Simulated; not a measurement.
# LuB2Co3, a composed functional: a self-consistent calculation at fixed positions

Program: an electronic-structure code (development build), plane waves with its own PAW datasets. The cell is strained, with displaced atoms. It was generated, and needn't be a real material.

## Input

Lengths are in Å, energies in eV and positions fractional. Keys for the starting density, mixing and convergence are left out.

```yaml
crystal:
  lattice:
    - [5.31662, -0.24129, 0.019717]
    - [-2.867274, 4.330326, -0.023687]
    - [0.012067, -0.009773, 3.017833]
  atoms:
    - { symbol: Lu, position: [0.981942, 0.010887, 0.127005] }
    - { symbol: B, position: [0.353613, 0.680635, 0.021851] }
    - { symbol: B, position: [0.634174, 0.302255, 0.931456] }
    - { symbol: Co, position: [0.517059, 0.031916, 0.555095] }
    - { symbol: Co, position: [0.463651, 0.429948, 0.468537] }
    - { symbol: Co, position: [0.046759, 0.540294, 0.444413] }
kpoints:
  mp_grid: { grid: [4, 4, 6], shift: [0.5, 0.0, 0.5] }
magnetization:
  spin_polarized: false
scf:
  occupations: { method: fermi_dirac }
  lower_state_search: "off"
hamiltonian:
  pseudopotentials: { kind: paw }
  xc: { exchange: pbe, correlation: pbe }
basis:
  ecutwfc: 420
```

## Result

- Free energy: -30422.7173 eV per cell, -5070.4529 eV per atom (its zero depends on the PAW datasets)
- Energy extrapolated to zero smearing: -30422.6477 eV per cell
- Valence electrons: 82
- k-points at the start of the run: 48
- Spin: not polarised

Electrons near each atom are the smooth valence density's integral over a sphere (radii in Å: Lu 1.40, B 1.15, Co 1.39). The spheres may overlap, only waves up to 11 Å⁻¹ are summed, and the values aren't ionic charges.

| Atom | Electrons |
|---|---|
| Lu 1 | 23.11 |
| B 2 | 3.06 |
| B 3 | 3.60 |
| Co 4 | 17.81 |
| Co 5 | 17.30 |
| Co 6 | 17.24 |

Long-wave Fourier components of the smooth valence density, as its integral over the cell times exp(-iG·r), in electrons:

| h k l | d, Å | Re | Im |
|---|---|---|---|
| 1 -1 0 | 4.685 | 3.34 | -0.09 |
| 1 0 0 | 4.300 | 2.89 | -3.79 |
| 0 1 0 | 4.196 | 5.75 | -6.95 |
| 0 0 1 | 3.018 | -21.5 | -14.5 |
| 2 -1 0 | 2.649 | 6.16 | 8.27 |
| 1 -2 0 | 2.576 | 8.12 | 9.79 |
| 1 -1 1 | 2.548 | 22.8 | -8.29 |
| 1 -1 -1 | 2.526 | 17.5 | 18.1 |
| 1 0 1 | 2.473 | 19.2 | -10.8 |
| 1 0 -1 | 2.467 | 21.8 | 21.9 |
| 0 1 -1 | 2.457 | 19.0 | 4.81 |
| 0 1 1 | 2.443 | 20.1 | 2.22 |
| 1 1 0 | 2.382 | 5.03 | 16.7 |
| 2 -2 0 | 2.342 | 44.0 | 1.81 |

This state isn't known to be the ground state.
